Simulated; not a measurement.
# ClCaO4Li2, r2SCAN: a self-consistent calculation at fixed positions

Program: an electronic-structure code (development build), plane waves with its own PAW datasets. The cell is a known structure type with other elements put in, at an estimated volume. It was generated, and needn't be a real material.

## Input

Lengths are in Å, energies in eV and positions fractional. Keys for the starting density, mixing and convergence are left out.

```yaml
crystal:
  lattice:
    - [-2.65117, 2.65117, 3.407071]
    - [2.65117, -2.65117, 3.407071]
    - [2.65117, 2.65117, -3.407071]
  atoms:
    - { symbol: Cl, position: [0.0, 0.0, 0.0] }
    - { symbol: Ca, position: [0.5, 0.5, 0.0] }
    - { symbol: O, position: [0.331, 0.331, 0.378] }
    - { symbol: O, position: [0.669, 0.047, 0.0] }
    - { symbol: O, position: [0.953, 0.953, 0.622] }
    - { symbol: O, position: [0.047, 0.669, 0.0] }
    - { symbol: Li, position: [0.75, 0.25, 0.5] }
    - { symbol: Li, position: [0.25, 0.75, 0.5] }
kpoints:
  mp_grid: { grid: [4, 4, 5], shift: [0.0, 0.0, 0.0] }
magnetization:
  spin_polarized: false
scf:
  occupations: { method: fermi_dirac }
  lower_state_search: "off"
hamiltonian:
  pseudopotentials: { kind: paw }
  xc: r2scan
basis:
  ecutwfc: 500
```

## Result

- Free energy: -5585.6147 eV per cell, -698.2018 eV per atom (its zero depends on the PAW datasets)
- Energy extrapolated to zero smearing: -5585.5252 eV per cell
- Valence electrons: 47
- k-points at the start of the run: 27
- Spin: not polarised

Electrons near each atom are the smooth valence density's integral over a sphere (radii in Å: Cl 1.28, Ca 1.40, O 0.95, Li 1.40). The spheres may overlap, only waves up to 11 Å⁻¹ are summed, and the values aren't ionic charges.

| Atom | Electrons |
|---|---|
| Cl 1 | 7.45 |
| Ca 2 | 8.38 |
| O 3 | 5.73 |
| O 4 | 5.73 |
| O 5 | 5.72 |
| O 6 | 5.73 |
| Li 7 | 3.18 |
| Li 8 | 3.18 |

Long-wave Fourier components of the smooth valence density, as its integral over the cell times exp(-iG·r), in electrons:

| h k l | d, Å | Re | Im |
|---|---|---|---|
| 0 1 0 | 4.185 | 2.44 | 0.00 |
| 0 1 -1 | 4.185 | 2.44 | 0.00 |
| 1 0 0 | 4.185 | 2.44 | 0.00 |
| 1 0 -1 | 4.185 | 2.44 | 0.00 |
| 0 0 1 | 3.749 | 9.38 | 0.00 |
| 1 -1 0 | 3.749 | 9.38 | 0.00 |
| 1 1 -1 | 3.407 | 1.64 | 0.00 |
| 1 -1 1 | 2.651 | -0.82 | 0.00 |
| 1 -1 -1 | 2.651 | -0.82 | 0.00 |
| 0 2 -1 | 2.522 | 10.1 | -13.3 |
| 1 1 0 | 2.522 | 10.1 | 13.3 |
| 1 1 -2 | 2.522 | 10.1 | 13.3 |
| 2 0 -1 | 2.522 | 10.1 | -13.3 |
| 0 1 1 | 2.240 | -4.73 | 6.96 |

This state isn't known to be the ground state.
